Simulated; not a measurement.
# PtSb2, r2SCAN: a self-consistent calculation at fixed positions

Program: an electronic-structure code (development build), plane waves with its own PAW datasets. The cell is a known structure type with other elements put in, then strained and with its atoms displaced. It was generated, and needn't be a real material.

## Input

Lengths are in Å, energies in eV and positions fractional. Keys for the starting density, mixing and convergence are left out.

```yaml
crystal:
  lattice:
    - [-0.027664, 3.509497, 3.356633]
    - [3.479589, -0.135465, 3.464435]
    - [3.418057, 3.555767, -0.073934]
  atoms:
    - { symbol: Pt, position: [0.976686, 0.968844, 0.986374] }
    - { symbol: Sb, position: [0.232475, 0.275954, 0.282698] }
    - { symbol: Sb, position: [0.724128, 0.763008, 0.732125] }
kpoints:
  mp_grid: { grid: [5, 4, 5], shift: [0.0, 0.5, 0.0] }
magnetization:
  spin_polarized: false
scf:
  occupations: { method: fermi_dirac }
  lower_state_search: "off"
hamiltonian:
  pseudopotentials: { kind: paw }
  xc: r2scan
basis:
  ecutwfc: 500
```

## Result

- Free energy: -25534.9920 eV per cell, -8511.6640 eV per atom (its zero depends on the PAW datasets)
- Energy extrapolated to zero smearing: -25534.9692 eV per cell
- Valence electrons: 48
- k-points at the start of the run: 50
- Spin: not polarised

Electrons near each atom are the smooth valence density's integral over a sphere (radii in Å: Pt 1.40, Sb 1.40). The spheres may overlap, only waves up to 11 Å⁻¹ are summed, and the values aren't ionic charges.

| Atom | Electrons |
|---|---|
| Pt 1 | 16.80 |
| Sb 2 | 12.88 |
| Sb 3 | 12.89 |

Long-wave Fourier components of the smooth valence density, as its integral over the cell times exp(-iG·r), in electrons:

| h k l | d, Å | Re | Im |
|---|---|---|---|
| 0 1 0 | 4.158 | 12.6 | 2.78 |
| 0 0 1 | 4.063 | 10.1 | 1.32 |
| 1 0 0 | 3.993 | 12.7 | 1.88 |
| 1 1 1 | 3.954 | 16.9 | 5.40 |
| 1 0 1 | 3.596 | -7.47 | 1.12 |
| 0 1 1 | 3.462 | -7.23 | 6.63 |
| 1 1 0 | 3.444 | -8.04 | 3.81 |
| 0 1 -1 | 2.554 | 24.2 | -0.13 |
| 1 -1 0 | 2.526 | 23.6 | 3.39 |
| 1 1 2 | 2.463 | 21.2 | 3.27 |
| 1 2 1 | 2.452 | 21.0 | 2.94 |
| 1 0 -1 | 2.431 | 22.7 | 3.12 |
| 2 1 1 | 2.426 | 21.1 | 6.13 |
| 1 -1 1 | 2.201 | 5.56 | -0.11 |

This state isn't known to be the ground state.
